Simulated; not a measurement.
# La4O4F4, LDA: a self-consistent calculation at fixed positions

Program: an electronic-structure code (development build), plane waves with its own PAW datasets. The cell is a slab in vacuum. It was generated, and needn't be a real material.

## Input

Lengths are in Å, energies in eV and positions fractional. Keys for the starting density, mixing and convergence are left out.

```yaml
crystal:
  lattice:
    - [4.183214, 0.0, 0.0]
    - [-0.095441, -7.016086, 0.0]
    - [0.0, 0.0, 22.23346675]
  atoms:
    - { symbol: La, position: [0.473309, 0.602088, 0.4199145] }
    - { symbol: La, position: [0.511118, 0.297539, 0.57014046] }
    - { symbol: La, position: [0.002923, 0.086242, 0.41693601] }
    - { symbol: La, position: [0.015703, 0.748797, 0.56647306] }
    - { symbol: O, position: [0.993128, 0.42931, 0.38314686] }
    - { symbol: O, position: [0.986955, 0.108203, 0.53637258] }
    - { symbol: O, position: [0.473545, 0.255709, 0.45526434] }
    - { symbol: O, position: [0.487543, 0.934657, 0.61010008] }
    - { symbol: F, position: [0.935395, 0.736983, 0.46876452] }
    - { symbol: F, position: [0.982298, 0.433047, 0.61769345] }
    - { symbol: F, position: [0.477021, 0.938683, 0.38230655] }
    - { symbol: F, position: [0.525023, 0.59203, 0.53004817] }
kpoints:
  mp_grid: { grid: [4, 3, 1], shift: [0.5, 0.0, 0.0] }
magnetization:
  spin_polarized: false
scf:
  occupations: { method: fermi_dirac }
  lower_state_search: "off"
hamiltonian:
  pseudopotentials: { kind: paw }
  xc: lda
efield:
  axis: 3
  dipole_correction: true
basis:
  ecutwfc: 420
```

## Result

- Free energy: -29717.5973 eV per cell, -2476.4664 eV per atom (its zero depends on the PAW datasets)
- Energy extrapolated to zero smearing: -29717.5958 eV per cell
- Valence electrons: 96
- k-points at the start of the run: 6
- Spin: not polarised

Electrons near each atom are the smooth valence density's integral over a sphere (radii in Å: La 1.40, O 0.95, F 0.96). The spheres may overlap, only waves up to 11 Å⁻¹ are summed, and the values aren't ionic charges.

| Atom | Electrons |
|---|---|
| La 1 | 8.15 |
| La 2 | 8.15 |
| La 3 | 8.14 |
| La 4 | 8.21 |
| O 5 | 5.51 |
| O 6 | 5.52 |
| O 7 | 5.56 |
| O 8 | 5.45 |
| F 9 | 6.75 |
| F 10 | 6.68 |
| F 11 | 6.70 |
| F 12 | 6.76 |

Long-wave Fourier components of the smooth valence density, as the integral over the cell of the density times exp(-iG·r), in electrons:

| h k l | d, Å | Re | Im |
|---|---|---|---|
| 0 0 1 | 22.233 | -82.8 | -2.07 |
| 0 0 2 | 11.117 | 49.6 | 2.61 |
| 0 0 3 | 7.411 | -10.9 | -1.10 |
| 0 1 0 | 7.016 | -3.66 | 1.34 |
| 0 1 1 | 6.691 | 3.72 | -4.01 |
| 0 1 -1 | 6.691 | 3.06 | 0.76 |
| 0 1 2 | 5.933 | -3.18 | 5.89 |
| 0 1 -2 | 5.933 | -2.33 | -1.23 |
| 0 0 4 | 5.558 | -17.8 | -1.72 |
| 0 1 3 | 5.095 | 2.28 | -6.04 |
| 0 1 -3 | 5.095 | 1.93 | -0.06 |
| 0 0 5 | 4.447 | 28.4 | 4.36 |
| 0 1 4 | 4.357 | -1.45 | 4.47 |
| 0 1 -4 | 4.357 | -2.01 | 2.34 |

This state isn't known to be the ground state.
